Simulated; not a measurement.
# Os3Ti, a composed functional: a self-consistent calculation at fixed positions

Program: an electronic-structure code (development build), plane waves with its own PAW datasets. The cell is a known structure type with other elements put in, at an estimated volume. It was generated, and needn't be a real material.

## Input

Lengths are in Å, energies in eV and positions fractional. Keys for the starting density, mixing and convergence are left out.

```yaml
crystal:
  lattice:
    - [3.938089, 0.0, 0.0]
    - [0.0, 3.938089, 0.0]
    - [0.0, 0.0, 3.938089]
  atoms:
    - { symbol: Os, position: [0.0, 0.5, 0.5] }
    - { symbol: Os, position: [0.5, 0.0, 0.5] }
    - { symbol: Os, position: [0.5, 0.5, 0.0] }
    - { symbol: Ti, position: [0.0, 0.0, 0.0] }
kpoints:
  mp_grid: { grid: [3, 3, 3], shift: [0, 0, 0] }
magnetization:
  spin_polarized: false
scf:
  occupations: { method: fermi_dirac }
hamiltonian:
  pseudopotentials: { kind: paw }
  xc: { exchange: pbesol, correlation: pbesol, exx: { coeff: 0.175 } }
basis:
  ecutwfc: 420
```

## Result

The hybrid ran on the mesh above. Its free energy and density were then corrected to a 5×5×5 mesh, by adding the change that a PBEsol run showed between the two meshes.

- Free energy: -36307.0839 eV per cell, -9076.7710 eV per atom (its zero depends on the PAW datasets)
- Valence electrons: 60
- k-points at the start of the run: 4
- Spin: not polarised

Electrons near each atom are the smooth valence density's integral over a sphere (radii in Å: Os 1.40, Ti 1.40). The spheres may overlap, only waves up to 11 Å⁻¹ are summed, and the values aren't ionic charges.

| Atom | Electrons |
|---|---|
| Os 1 | 14.93 |
| Os 2 | 14.93 |
| Os 3 | 14.93 |
| Ti 4 | 11.14 |

Long-wave Fourier components of the smooth valence density, as its integral over the cell times exp(-iG·r), in electrons:

| h k l | d, Å | Re | Im |
|---|---|---|---|
| 0 0 1 | 3.938 | -2.58 | 0.00 |
| 0 1 0 | 3.938 | -2.58 | 0.00 |
| 1 0 0 | 3.938 | -2.58 | 0.00 |
| 0 1 1 | 2.785 | -1.58 | 0.00 |
| 0 1 -1 | 2.785 | -1.58 | 0.00 |
| 1 0 1 | 2.785 | -1.58 | 0.00 |
| 1 0 -1 | 2.785 | -1.58 | 0.00 |
| 1 1 0 | 2.785 | -1.58 | 0.00 |
| 1 -1 0 | 2.785 | -1.58 | 0.00 |
| 1 1 1 | 2.274 | 24.4 | 0.00 |
| 1 1 -1 | 2.274 | 24.4 | 0.00 |
| 1 -1 1 | 2.274 | 24.4 | 0.00 |
| 1 -1 -1 | 2.274 | 24.4 | 0.00 |
| 0 0 2 | 1.969 | 19.3 | 0.00 |

This state isn't known to be the ground state.
